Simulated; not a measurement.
# Li4Sn4S8Sc, PBE: a self-consistent calculation at fixed positions

Program: an electronic-structure code (development build), plane waves with its own PAW datasets. The cell is a crystal's, with a point defect. It was generated, and needn't be a real material.

## Input

Lengths are in Å, energies in eV and positions fractional. Keys for the starting density, mixing and convergence are left out.

```yaml
crystal:
  lattice:
    - [6.957077, -0.079127, 0.098293]
    - [-0.084175, 6.900411, -0.019497]
    - [0.122221, -0.022789, 8.470027]
  atoms:
    - { symbol: Li, position: [0.569796, 0.082601, 0.380078] }
    - { symbol: Li, position: [0.585656, 0.593215, 0.110579] }
    - { symbol: Li, position: [0.078937, 0.894048, 0.614892] }
    - { symbol: Li, position: [0.081564, 0.408474, 0.893401] }
    - { symbol: Sn, position: [0.062614, 0.418269, 0.390197] }
    - { symbol: Sn, position: [0.052168, 0.914018, 0.126124] }
    - { symbol: Sn, position: [0.54955, 0.601132, 0.622992] }
    - { symbol: Sn, position: [0.560845, 0.086704, 0.890419] }
    - { symbol: S, position: [0.205823, 0.564311, 0.141006] }
    - { symbol: S, position: [0.200696, 0.078312, 0.357012] }
    - { symbol: S, position: [0.68406, 0.424518, 0.875991] }
    - { symbol: S, position: [0.674972, 0.915299, 0.602781] }
    - { symbol: S, position: [0.684013, 0.422985, 0.367086] }
    - { symbol: S, position: [0.692642, 0.929453, 0.147868] }
    - { symbol: S, position: [0.164418, 0.590143, 0.624882] }
    - { symbol: S, position: [0.185112, 0.081987, 0.873571] }
    - { symbol: Sc, position: [0.802337, 0.210673, 0.165101] }
kpoints:
  mp_grid: { grid: [3, 3, 2], shift: [0.5, 0.0, 0.5] }
magnetization:
  spin_polarized: false
scf:
  occupations: { method: fermi_dirac }
  lower_state_search: "off"
hamiltonian:
  pseudopotentials: { kind: paw }
  xc: pbe
basis:
  ecutwfc: 420
```

## Result

- Free energy: -34276.5441 eV per cell, -2016.2673 eV per atom (its zero depends on the PAW datasets)
- Energy extrapolated to zero smearing: -34276.4578 eV per cell
- Valence electrons: 127
- k-points at the start of the run: 9
- Spin: not polarised

Electrons near each atom are the smooth valence density's integral over a sphere (radii in Å: Li 1.40, Sn 1.40, S 1.32, Sc 1.40). The spheres may overlap, only waves up to 11 Å⁻¹ are summed, and the values aren't ionic charges.

| Atom | Electrons |
|---|---|
| Li 1 | 2.97 |
| Li 2 | 2.75 |
| Li 3 | 2.75 |
| Li 4 | 2.67 |
| Sn 5 | 12.30 |
| Sn 6 | 12.32 |
| Sn 7 | 12.27 |
| Sn 8 | 12.23 |
| S 9 | 5.28 |
| S 10 | 5.33 |
| S 11 | 5.34 |
| S 12 | 5.38 |
| S 13 | 5.42 |
| S 14 | 5.69 |
| S 15 | 5.37 |
| S 16 | 5.30 |
| Sc 17 | 10.14 |

Long-wave Fourier components of the smooth valence density, as its integral over the cell times exp(-iG·r), in electrons:

| h k l | d, Å | Re | Im |
|---|---|---|---|
| 0 0 1 | 8.467 | 4.21 | -10.9 |
| 1 0 0 | 6.954 | 2.28 | 8.51 |
| 0 1 0 | 6.899 | 2.76 | -7.95 |
| 1 0 1 | 5.450 | 0.56 | -19.5 |
| 0 1 -1 | 5.362 | 31.4 | -3.81 |
| 0 1 1 | 5.335 | 14.7 | -10.8 |
| 1 0 -1 | 5.300 | 0.94 | 29.5 |
| 1 -1 0 | 4.956 | -7.42 | 6.16 |
| 1 1 0 | 4.841 | 7.20 | 0.27 |
| 1 -1 1 | 4.322 | -1.86 | -5.32 |
| 0 0 2 | 4.234 | -0.77 | -7.15 |
| 1 -1 -1 | 4.233 | -8.84 | -15.0 |
| 1 1 1 | 4.232 | 11.2 | 3.43 |
| 1 1 -1 | 4.173 | 8.15 | 17.1 |

This state isn't known to be the ground state.
